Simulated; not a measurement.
# Pt6B2Pr2, PBEsol +U: a self-consistent calculation at fixed positions

Program: an electronic-structure code (development build), plane waves with its own PAW datasets. The cell matches entry 1511302 of the Crystallography Open Database, at 0.975 times its volume per atom.

## Input

Lengths are in Å, energies in eV and positions fractional. Keys for the starting density, mixing and convergence are left out.

```yaml
crystal:
  lattice:
    - [3.96131807, 0.0, 0.0]
    - [0.0, 3.96131807, 0.0]
    - [0.0, 0.0, 10.03666122]
  atoms:
    - { symbol: Pt, position: [0.0, 0.5, 0.25] }
    - { symbol: Pt, position: [0.0, 0.5, 0.75] }
    - { symbol: Pt, position: [0.5, 0.0, 0.25] }
    - { symbol: Pt, position: [0.5, 0.0, 0.75] }
    - { symbol: B, position: [0.5, 0.5, 0.3325] }
    - { symbol: B, position: [0.5, 0.5, 0.8325] }
    - { symbol: Pr, position: [0.0, 0.0, 0.0], spin: 2.0 }
    - { symbol: Pr, position: [0.0, 0.0, 0.5], spin: 2.0 }
    - { symbol: Pt, position: [0.5, 0.5, 0.0538] }
    - { symbol: Pt, position: [0.5, 0.5, 0.5538] }
kpoints:
  mp_grid: { grid: [5, 5, 2], shift: [0.5, 0.5, 0.5] }
magnetization:
  spin_polarized: true
scf:
  occupations: { method: fermi_dirac, width: 0.0297 }
hamiltonian:
  pseudopotentials: { kind: paw }
  xc: pbesol
  hubbard:
    projectors: all-electron-ortho-atomic
    sites: [{ species: Pr, l: f, u_eff: 4.28 }]
basis:
  ecutwfc: 420
```

## Result

- Free energy: -88298.1341 eV per cell, -8829.8134 eV per atom (its zero depends on the PAW datasets)
- Energy extrapolated to zero smearing: -88298.1329 eV per cell
- Valence electrons: 140
- k-points at the start of the run: 6
- Spin: collinear
- Total spin moment of the cell: about 4.0 μB

Electrons near each atom are the smooth valence density's integral over a sphere (radii in Å: Pt 1.40, B 1.15, Pr 1.40). The spheres may overlap, only waves up to 11 Å⁻¹ are summed, and the values aren't ionic charges. The spin moments are the program's own, from other spheres that don't overlap.

| Atom | Electrons | Spin moment, μB |
|---|---|---|
| Pt 1 | 17.25 | -0.01 |
| Pt 2 | 17.25 | -0.01 |
| Pt 3 | 17.25 | -0.01 |
| Pt 4 | 17.25 | -0.01 |
| B 5 | 3.16 | 0.00 |
| B 6 | 3.16 | 0.00 |
| Pr 7 | 10.53 | 1.97 |
| Pr 8 | 10.53 | 1.97 |
| Pt 9 | 17.27 | -0.02 |
| Pt 10 | 17.27 | -0.02 |

Long-wave Fourier components of the smooth valence density, as its integral over the cell times exp(-iG·r), in electrons:

| h k l | d, Å | Re | Im |
|---|---|---|---|
| 0 0 2 | 5.018 | -19.8 | -14.7 |
| 0 1 0 | 3.961 | -14.9 | 0.00 |
| 1 0 0 | 3.961 | -14.9 | 0.00 |
| 0 1 2 | 3.109 | -4.52 | 11.5 |
| 0 1 -2 | 3.109 | -4.52 | -11.5 |
| 1 0 2 | 3.109 | -4.52 | 11.5 |
| 1 0 -2 | 3.109 | -4.52 | -11.5 |
| 1 1 0 | 2.801 | -7.80 | 0.00 |
| 1 -1 0 | 2.801 | -7.80 | 0.00 |
| 0 0 4 | 2.509 | 47.0 | -19.3 |
| 1 1 2 | 2.446 | 55.0 | -9.27 |
| 1 1 -2 | 2.446 | 55.0 | 9.27 |
| 1 -1 2 | 2.446 | 55.0 | -9.27 |
| 1 -1 -2 | 2.446 | 55.0 | 9.27 |

This state isn't known to be the ground state. An open f shell has many self-consistent states, and a run often ends in a higher one.
